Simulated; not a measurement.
# Tl3S3As, r2SCAN50: a self-consistent calculation at fixed positions

Program: an electronic-structure code (development build), plane waves with its own PAW datasets. The cell is a known structure type with other elements put in, then strained and with its atoms displaced. It was generated, and needn't be a real material.

## Input

Lengths are in Å, energies in eV and positions fractional. Keys for the starting density, mixing and convergence are left out.

```yaml
crystal:
  lattice:
    - [4.628504, 2.682868, 2.272432]
    - [-4.654294, 2.791324, 2.195576]
    - [0.08103, -5.468303, 2.226896]
  atoms:
    - { symbol: Tl, position: [0.204968, 0.201692, 0.588283] }
    - { symbol: Tl, position: [0.599656, 0.213784, 0.20461] }
    - { symbol: Tl, position: [0.202107, 0.591735, 0.204278] }
    - { symbol: S, position: [0.669052, 0.655682, 0.04792] }
    - { symbol: S, position: [0.033785, 0.649872, 0.643679] }
    - { symbol: S, position: [0.653451, 0.03386, 0.644985] }
    - { symbol: As, position: [0.752507, 0.75287, 0.749399] }
kpoints:
  mp_grid: { grid: [2, 2, 2], shift: [0, 0, 0] }
magnetization:
  spin_polarized: false
scf:
  occupations: { method: fermi_dirac }
hamiltonian:
  pseudopotentials: { kind: paw }
  xc: r2scan50
basis:
  ecutwfc: 500
```

## Result

The hybrid ran on the mesh above. Its free energy and density were then corrected to a 4×4×4 mesh, by adding the change that an r2SCAN run showed between the two meshes.

- Free energy: -41939.3023 eV per cell, -5991.3289 eV per atom (its zero depends on the PAW datasets)
- Valence electrons: 72
- k-points at the start of the run: 8
- Spin: not polarised

Electrons near each atom are the smooth valence density's integral over a sphere (radii in Å: Tl 1.40, S 1.32, As 1.40). The spheres may overlap, only waves up to 11 Å⁻¹ are summed, and the values aren't ionic charges.

| Atom | Electrons |
|---|---|
| Tl 1 | 11.19 |
| Tl 2 | 11.20 |
| Tl 3 | 11.20 |
| S 4 | 5.41 |
| S 5 | 5.51 |
| S 6 | 5.47 |
| As 7 | 14.73 |

Long-wave Fourier components of the smooth valence density, as its integral over the cell times exp(-iG·r), in electrons:

| h k l | d, Å | Re | Im |
|---|---|---|---|
| 0 0 1 | 5.181 | -4.27 | 4.48 |
| 1 0 0 | 5.173 | -2.61 | 6.04 |
| 0 1 0 | 5.141 | -3.78 | 5.22 |
| 0 1 -1 | 4.760 | 4.92 | -1.03 |
| 1 0 -1 | 4.665 | 5.00 | 0.43 |
| 1 -1 0 | 4.640 | 5.18 | -0.62 |
| 1 -1 1 | 3.505 | -4.49 | 21.8 |
| 1 1 -1 | 3.501 | -3.57 | 22.5 |
| 1 -1 -1 | 3.410 | -4.10 | -21.7 |
| 1 0 1 | 3.111 | -14.4 | 12.3 |
| 1 1 0 | 3.101 | -14.8 | 12.4 |
| 0 1 1 | 3.071 | -15.2 | 12.7 |
| 0 1 -2 | 2.829 | 7.06 | -8.90 |
| 0 2 -1 | 2.810 | 6.78 | 8.36 |

This state isn't known to be the ground state.
